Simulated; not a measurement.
# SHLi2, a composed functional: a self-consistent calculation at fixed positions

Program: an electronic-structure code (development build), plane waves with its own PAW datasets. The system is an isolated atom, molecule or cluster in a periodic box.

## Input

Lengths are in Å, energies in eV and positions fractional. Keys for the starting density, mixing and convergence are left out.

```yaml
crystal:
  lattice:
    - [13.53303, 0.0, 0.0]
    - [0.0, 13.53303, 0.0]
    - [0.0, 0.0, 13.53303]
  atoms:
    - { symbol: S, position: [0.5, 0.5, 0.5] }
    - { symbol: H, position: [0.5, 0.567874838, 0.427154372] }
    - { symbol: Li, position: [0.386262167, 0.598928957, 0.607829949] }
    - { symbol: Li, position: [0.613737833, 0.391347949, 0.404077353] }
kpoints:
  mp_grid: { grid: [1, 1, 1], shift: [0, 0, 0] }
magnetization:
  spin_polarized: false
scf:
  occupations: { method: gaussian, width: 0.0402 }
hamiltonian:
  pseudopotentials: { kind: paw }
  xc:
    exchange: pbe
    correlation: pbe
    exx: { coeff: 0.145, omega: 0.141 }
total_charge: 1
basis:
  ecutwfc: 420
```

## Result

- Free energy: -1324.4788 eV per cell, -331.1197 eV per atom (its zero depends on the PAW datasets)
- Valence electrons: 12
- k-points at the start of the run: 1
- Spin: not polarised

Electrons near each atom are the smooth valence density's integral over a sphere (radii in Å: S 1.32, H 0.66, Li 1.40). The spheres may overlap, only waves up to 11 Å⁻¹ are summed, and the values aren't ionic charges.

| Atom | Electrons |
|---|---|
| S 1 | 5.46 |
| H 2 | 0.75 |
| Li 3 | 2.21 |
| Li 4 | 2.22 |

Long-wave Fourier components of the smooth valence density, as its integral over the cell times exp(-iG·r), in electrons:

| h k l | d, Å | Re | Im |
|---|---|---|---|
| 0 0 1 | 13.533 | -10.7 | -0.26 |
| 0 1 0 | 13.533 | -10.7 | 0.26 |
| 1 0 0 | 13.533 | -10.6 | 0.00 |
| 0 1 1 | 9.569 | 8.24 | 0.02 |
| 0 1 -1 | 9.569 | 11.0 | -0.39 |
| 1 0 1 | 9.569 | 11.1 | 0.23 |
| 1 0 -1 | 9.569 | 7.94 | -0.35 |
| 1 1 0 | 9.569 | 11.1 | -0.23 |
| 1 -1 0 | 9.569 | 7.90 | 0.33 |
| 1 1 1 | 7.813 | -10.2 | 0.00 |
| 1 1 -1 | 7.813 | -9.68 | 0.44 |
| 1 -1 1 | 7.813 | -9.61 | -0.45 |
| 1 -1 -1 | 7.813 | -5.05 | 0.04 |
| 0 0 2 | 6.766 | 7.41 | 0.57 |

This state isn't known to be the ground state.
